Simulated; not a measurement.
# B2Fe4HoSe, r2SCAN: a self-consistent calculation at fixed positions

Program: an electronic-structure code (development build), plane waves with its own PAW datasets. The cell is a stack of two films. It was generated, and needn't be a real material.

## Input

Lengths are in Å, energies in eV and positions fractional. Keys for the starting density, mixing and convergence are left out.

```yaml
crystal:
  lattice:
    - [4.090022, 0.012232, 0.007257]
    - [-0.524661, 4.017402, -0.002665]
    - [0.012035, -0.00289, 6.78369]
  atoms:
    - { symbol: B, position: [0.222152, 0.576371, 0.367136], spin: 0.0 }
    - { symbol: B, position: [0.421923, 0.37636, 0.128267], spin: 0.0 }
    - { symbol: Fe, position: [0.089306, 0.059995, 0.325249], spin: 4.0 }
    - { symbol: Fe, position: [0.665559, 0.449622, 0.403378], spin: -4.0 }
    - { symbol: Fe, position: [0.545907, 0.920484, 0.161543], spin: 4.0 }
    - { symbol: Fe, position: [0.970524, 0.504746, 0.071485], spin: -4.0 }
    - { symbol: Ho, position: [0.34432, 0.975001, 0.745495], spin: 4.0 }
    - { symbol: Se, position: [0.824939, 0.477404, 0.734412], spin: 0.0 }
kpoints:
  mp_grid: { grid: [5, 5, 3], shift: [0.0, 0.0, 0.5] }
magnetization:
  spin_polarized: true
scf:
  occupations: { method: fermi_dirac }
hamiltonian:
  pseudopotentials: { kind: paw }
  xc: r2scan
basis:
  ecutwfc: 500
```

## Result

- Free energy: -35067.8691 eV per cell, -4383.4836 eV per atom (its zero depends on the PAW datasets)
- Energy extrapolated to zero smearing: -35067.7725 eV per cell
- Valence electrons: 107
- k-points at the start of the run: 38
- Spin: collinear
- Total spin moment of the cell: about -5.7 μB

Electrons near each atom are the smooth valence density's integral over a sphere (radii in Å: B 1.15, Fe 1.40, Ho 1.40, Se 1.40). The spheres may overlap, only waves up to 11 Å⁻¹ are summed, and the values aren't ionic charges. The spin moments are the program's own, from other spheres that don't overlap.

| Atom | Electrons | Spin moment, μB |
|---|---|---|
| B 1 | 3.02 | 0.16 |
| B 2 | 3.09 | 0.16 |
| Fe 3 | 16.03 | -2.46 |
| Fe 4 | 16.11 | -2.23 |
| Fe 5 | 16.04 | -2.40 |
| Fe 6 | 15.90 | -2.46 |
| Ho 7 | 18.89 | 3.70 |
| Se 8 | 15.43 | -0.02 |

Long-wave Fourier components of the smooth valence density, as its integral over the cell times exp(-iG·r), in electrons:

| h k l | d, Å | Re | Im |
|---|---|---|---|
| 0 0 1 | 6.784 | 0.34 | -11.2 |
| 1 0 0 | 4.057 | 0.17 | 5.69 |
| 0 1 0 | 4.019 | -1.82 | -2.02 |
| 1 0 1 | 3.487 | 7.63 | -4.96 |
| 1 0 -1 | 3.477 | -0.54 | 1.01 |
| 0 1 -1 | 3.459 | 1.93 | 9.97 |
| 0 1 1 | 3.456 | -2.03 | 4.83 |
| 0 0 2 | 3.392 | -27.0 | -2.26 |
| 1 -1 0 | 3.055 | -20.8 | -26.0 |
| 1 -1 1 | 2.789 | -2.28 | -2.85 |
| 1 -1 -1 | 2.782 | -34.2 | 26.5 |
| 1 1 0 | 2.690 | -14.5 | -38.2 |
| 1 0 2 | 2.607 | 8.00 | 11.3 |
| 1 0 -2 | 2.598 | 4.24 | 3.95 |

This state isn't known to be the ground state. An open f shell has many self-consistent states, and a run often ends in a higher one.
